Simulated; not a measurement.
# CH4, CAM-B3LYP: a self-consistent calculation at fixed positions

Program: an electronic-structure code (development build), plane waves with its own PAW datasets. The system is an isolated atom, molecule or cluster in a periodic box.

## Input

Lengths are in Å, energies in eV and positions fractional. Keys for the starting density, mixing and convergence are left out.

```yaml
crystal:
  lattice:
    - [10.776148, 0.0, 0.0]
    - [0.0, 10.880876, 0.0]
    - [0.0, 0.0, 10.916113]
  atoms:
    - { symbol: C, position: [0.522977436, 0.494031396, 0.502367769] }
    - { symbol: H, position: [0.551432529, 0.577036409, 0.539730424] }
    - { symbol: H, position: [0.572925837, 0.473050213, 0.421598266] }
    - { symbol: H, position: [0.554720286, 0.422963591, 0.578401734] }
    - { symbol: H, position: [0.427074163, 0.484931656, 0.503464376] }
kpoints:
  mp_grid: { grid: [1, 1, 1], shift: [0, 0, 0] }
magnetization:
  spin_polarized: false
scf:
  occupations: { method: methfessel_paxton, width: 0.0264 }
hamiltonian:
  pseudopotentials: { kind: paw }
  xc: cam_b3lyp
basis:
  ecutwfc: 420
```

## Result

- Free energy: -316.5036 eV per cell, -63.3007 eV per atom (its zero depends on the PAW datasets)
- Valence electrons: 8
- k-points at the start of the run: 1
- Spin: not polarised

Electrons near each atom are the smooth valence density's integral over a sphere (radii in Å: C 1.06, H 0.66). The spheres may overlap, only waves up to 11 Å⁻¹ are summed, and the values aren't ionic charges.

| Atom | Electrons |
|---|---|
| C 1 | 4.65 |
| H 2 | 0.94 |
| H 3 | 0.91 |
| H 4 | 0.77 |
| H 5 | 0.94 |

Long-wave Fourier components of the smooth valence density, as its integral over the cell times exp(-iG·r), in electrons:

| h k l | d, Å | Re | Im |
|---|---|---|---|
| 0 0 1 | 10.916 | -7.46 | 0.31 |
| 0 1 0 | 10.881 | -7.47 | -0.40 |
| 1 0 0 | 10.776 | -7.37 | 1.18 |
| 0 1 1 | 7.706 | 7.01 | 0.10 |
| 0 1 -1 | 7.706 | 6.94 | 0.57 |
| 1 0 1 | 7.669 | 6.84 | -1.35 |
| 1 0 -1 | 7.669 | 6.91 | -0.75 |
| 1 1 0 | 7.657 | 6.95 | -0.71 |
| 1 -1 0 | 7.657 | 6.82 | -1.43 |
| 1 1 1 | 6.268 | -6.49 | 0.90 |
| 1 1 -1 | 6.268 | -6.46 | 0.42 |
| 1 -1 1 | 6.268 | -6.34 | 1.48 |
| 1 -1 -1 | 6.268 | -6.44 | 1.02 |
| 0 0 2 | 5.458 | 6.06 | -0.54 |

This state isn't known to be the ground state.
